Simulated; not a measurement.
# La6NaSb2, r2SCAN: a self-consistent calculation at fixed positions

Program: an electronic-structure code (development build), plane waves with its own PAW datasets. The cell is a known structure type with other elements put in, then strained and with its atoms displaced. It was generated, and needn't be a real material.

## Input

Lengths are in Å, energies in eV and positions fractional. Keys for the starting density, mixing and convergence are left out.

```yaml
crystal:
  lattice:
    - [4.323588, 7.347957, -0.070679]
    - [-4.17209, 7.260489, -0.080676]
    - [0.00537, -0.046947, 4.645943]
  atoms:
    - { symbol: La, position: [0.243767, 0.771859, 0.004854] }
    - { symbol: La, position: [0.764496, 0.008416, 0.995697] }
    - { symbol: La, position: [0.992867, 0.24862, 0.98776] }
    - { symbol: Na, position: [0.000429, 0.007855, 0.488253] }
    - { symbol: La, position: [0.608614, 0.39768, 0.49819] }
    - { symbol: La, position: [0.396892, 0.998207, 0.508254] }
    - { symbol: La, position: [0.995913, 0.603362, 0.49712] }
    - { symbol: Sb, position: [0.317985, 0.33869, 0.997419] }
    - { symbol: Sb, position: [0.658627, 0.679352, 0.003177] }
kpoints:
  mp_grid: { grid: [3, 3, 4], shift: [0.5, 0.5, 0.5] }
magnetization:
  spin_polarized: false
scf:
  occupations: { method: fermi_dirac }
  lower_state_search: "off"
hamiltonian:
  pseudopotentials: { kind: paw }
  xc: r2scan
basis:
  ecutwfc: 500
```

## Result

- Free energy: -52078.5861 eV per cell, -5786.5096 eV per atom (its zero depends on the PAW datasets)
- Energy extrapolated to zero smearing: -52078.3648 eV per cell
- Valence electrons: 105
- k-points at the start of the run: 18
- Spin: not polarised

Electrons near each atom are the smooth valence density's integral over a sphere (radii in Å: La 1.40, Na 1.40, Sb 1.40). The spheres may overlap, only waves up to 11 Å⁻¹ are summed, and the values aren't ionic charges.

| Atom | Electrons |
|---|---|
| La 1 | 8.32 |
| La 2 | 8.32 |
| La 3 | 8.35 |
| Na 4 | 8.68 |
| La 5 | 8.19 |
| La 6 | 8.20 |
| La 7 | 8.18 |
| Sb 8 | 13.21 |
| Sb 9 | 13.24 |

Long-wave Fourier components of the smooth valence density, as its integral over the cell times exp(-iG·r), in electrons:

| h k l | d, Å | Re | Im |
|---|---|---|---|
| 1 0 0 | 7.410 | 0.50 | -0.13 |
| 1 1 0 | 7.302 | -0.86 | -2.27 |
| 0 1 0 | 7.277 | 0.40 | -0.11 |
| 0 0 1 | 4.645 | 16.0 | 0.04 |
| 2 1 0 | 4.262 | 15.8 | 4.26 |
| 1 -1 0 | 4.247 | 15.3 | 1.12 |
| 1 2 0 | 4.186 | 18.1 | -3.11 |
| 1 1 -1 | 3.956 | -8.73 | 0.83 |
| 1 0 -1 | 3.950 | -8.03 | -0.47 |
| 0 1 -1 | 3.938 | -8.57 | 0.46 |
| 1 0 1 | 3.921 | -7.62 | -1.16 |
| 0 1 1 | 3.893 | -6.70 | 0.53 |
| 1 1 1 | 3.883 | -8.50 | -0.90 |
| 2 0 0 | 3.705 | -1.35 | -0.44 |

This state isn't known to be the ground state.
